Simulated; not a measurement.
# Pr2Ge2, PBE: a self-consistent calculation at fixed positions

Program: an electronic-structure code (development build), plane waves with its own PAW datasets. The cell is a known structure type with other elements put in, then strained and with its atoms displaced. It was generated, and needn't be a real material.

## Input

Lengths are in Å, energies in eV and positions fractional. Keys for the starting density, mixing and convergence are left out.

```yaml
crystal:
  lattice:
    - [4.345153, 0.003409, -0.000401]
    - [2.168274, -5.472246, 0.002991]
    - [0.000379, 0.002394, -4.122363]
  atoms:
    - { symbol: Pr, position: [0.139556, 0.719445, 0.765855] }
    - { symbol: Pr, position: [0.870317, 0.272082, 0.239839] }
    - { symbol: Ge, position: [0.423735, 0.170003, 0.745571] }
    - { symbol: Ge, position: [0.571051, 0.83287, 0.256325] }
kpoints:
  mp_grid: { grid: [5, 4, 5], shift: [0.5, 0.5, 0.0] }
magnetization:
  spin_polarized: false
scf:
  occupations: { method: fermi_dirac }
  lower_state_search: "off"
hamiltonian:
  pseudopotentials: { kind: paw }
  xc: pbe
basis:
  ecutwfc: 420
```

## Result

- Free energy: -22461.1466 eV per cell, -5615.2867 eV per atom (its zero depends on the PAW datasets)
- Energy extrapolated to zero smearing: -22460.7198 eV per cell
- Valence electrons: 54
- k-points at the start of the run: 50
- Spin: not polarised

Electrons near each atom are the smooth valence density's integral over a sphere (radii in Å: Pr 1.40, Ge 1.40). The spheres may overlap, only waves up to 11 Å⁻¹ are summed, and the values aren't ionic charges.

| Atom | Electrons |
|---|---|
| Pr 1 | 10.45 |
| Pr 2 | 10.46 |
| Ge 3 | 13.02 |
| Ge 4 | 13.02 |

Long-wave Fourier components of the smooth valence density, as the integral over the cell of the density times exp(-iG·r), in electrons:

| h k l | d, Å | Re | Im |
|---|---|---|---|
| 0 1 0 | 5.474 | 8.84 | -0.20 |
| 0 0 1 | 4.122 | 0.54 | -0.02 |
| 1 0 0 | 4.041 | -9.60 | -0.66 |
| 1 1 0 | 4.037 | -8.61 | -0.18 |
| 0 1 -1 | 3.295 | -5.97 | 0.61 |
| 0 1 1 | 3.291 | 4.97 | -0.38 |
| 1 0 1 | 2.887 | 17.4 | -0.31 |
| 1 0 -1 | 2.885 | -15.1 | -0.08 |
| 1 1 -1 | 2.885 | 19.8 | 0.26 |
| 1 1 1 | 2.884 | -17.6 | 0.15 |
| 1 -1 0 | 2.797 | -9.25 | 0.47 |
| 1 2 0 | 2.792 | -6.99 | -0.20 |
| 0 2 0 | 2.737 | -18.8 | -0.31 |
| 1 -1 1 | 2.315 | 19.5 | 0.07 |

This state isn't known to be the ground state. Spin polarisation was switched off, and a magnetic state may lie much lower.
